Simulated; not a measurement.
# Ru3LuB2, PBE: a self-consistent calculation at fixed positions

Program: an electronic-structure code (development build), plane waves with its own PAW datasets. The cell is strained, with displaced atoms. It was generated, and needn't be a real material.

## Input

Lengths are in Å, energies in eV and positions fractional. Keys for the starting density, mixing and convergence are left out.

```yaml
crystal:
  lattice:
    - [2.733334, 4.744886, 0.025291]
    - [-2.726521, 4.740953, 0.01537]
    - [0.005501, 0.013018, 3.010157]
  atoms:
    - { symbol: Ru, position: [0.505678, 0.470117, 0.496483] }
    - { symbol: Ru, position: [0.518269, 0.992135, 0.505399] }
    - { symbol: Ru, position: [0.997224, 0.508987, 0.488787] }
    - { symbol: Lu, position: [0.96329, 0.029146, 0.969988] }
    - { symbol: B, position: [0.351808, 0.319204, 0.053556] }
    - { symbol: B, position: [0.65027, 0.627559, 0.034933] }
kpoints:
  mp_grid: { grid: [4, 4, 6], shift: [0.0, 0.0, 0.0] }
magnetization:
  spin_polarized: false
scf:
  occupations: { method: fermi_dirac }
  lower_state_search: "off"
hamiltonian:
  pseudopotentials: { kind: paw }
  xc: pbe
basis:
  ecutwfc: 420
```

## Result

- Free energy: -32682.2748 eV per cell, -5447.0458 eV per atom (its zero depends on the PAW datasets)
- Energy extrapolated to zero smearing: -32682.2121 eV per cell
- Valence electrons: 79
- k-points at the start of the run: 52
- Spin: not polarised

Electrons near each atom are the smooth valence density's integral over a sphere (radii in Å: Ru 1.40, Lu 1.40, B 1.15). The spheres may overlap, only waves up to 11 Å⁻¹ are summed, and the values aren't ionic charges.

| Atom | Electrons |
|---|---|
| Ru 1 | 15.85 |
| Ru 2 | 15.52 |
| Ru 3 | 15.45 |
| Lu 4 | 23.01 |
| B 5 | 3.37 |
| B 6 | 3.19 |

Long-wave Fourier components of the smooth valence density, as its integral over the cell times exp(-iG·r), in electrons:

| h k l | d, Å | Re | Im |
|---|---|---|---|
| 1 1 0 | 4.743 | 6.52 | 4.09 |
| 1 0 0 | 4.735 | 5.04 | 7.02 |
| 0 1 0 | 4.729 | 5.54 | -5.32 |
| 0 0 1 | 3.010 | -9.43 | 1.81 |
| 2 1 0 | 2.738 | 8.76 | 2.40 |
| 1 2 0 | 2.735 | 9.72 | -5.09 |
| 1 -1 0 | 2.730 | 8.10 | 4.96 |
| 1 1 1 | 2.551 | 22.7 | 1.74 |
| 1 0 1 | 2.549 | 20.9 | 4.65 |
| 0 1 1 | 2.541 | 22.1 | 1.97 |
| 0 1 -1 | 2.538 | 21.4 | -6.46 |
| 1 0 -1 | 2.532 | 22.4 | -0.43 |
| 1 1 -1 | 2.532 | 22.6 | -4.71 |
| 2 2 0 | 2.371 | 35.1 | 1.64 |

This state isn't known to be the ground state.
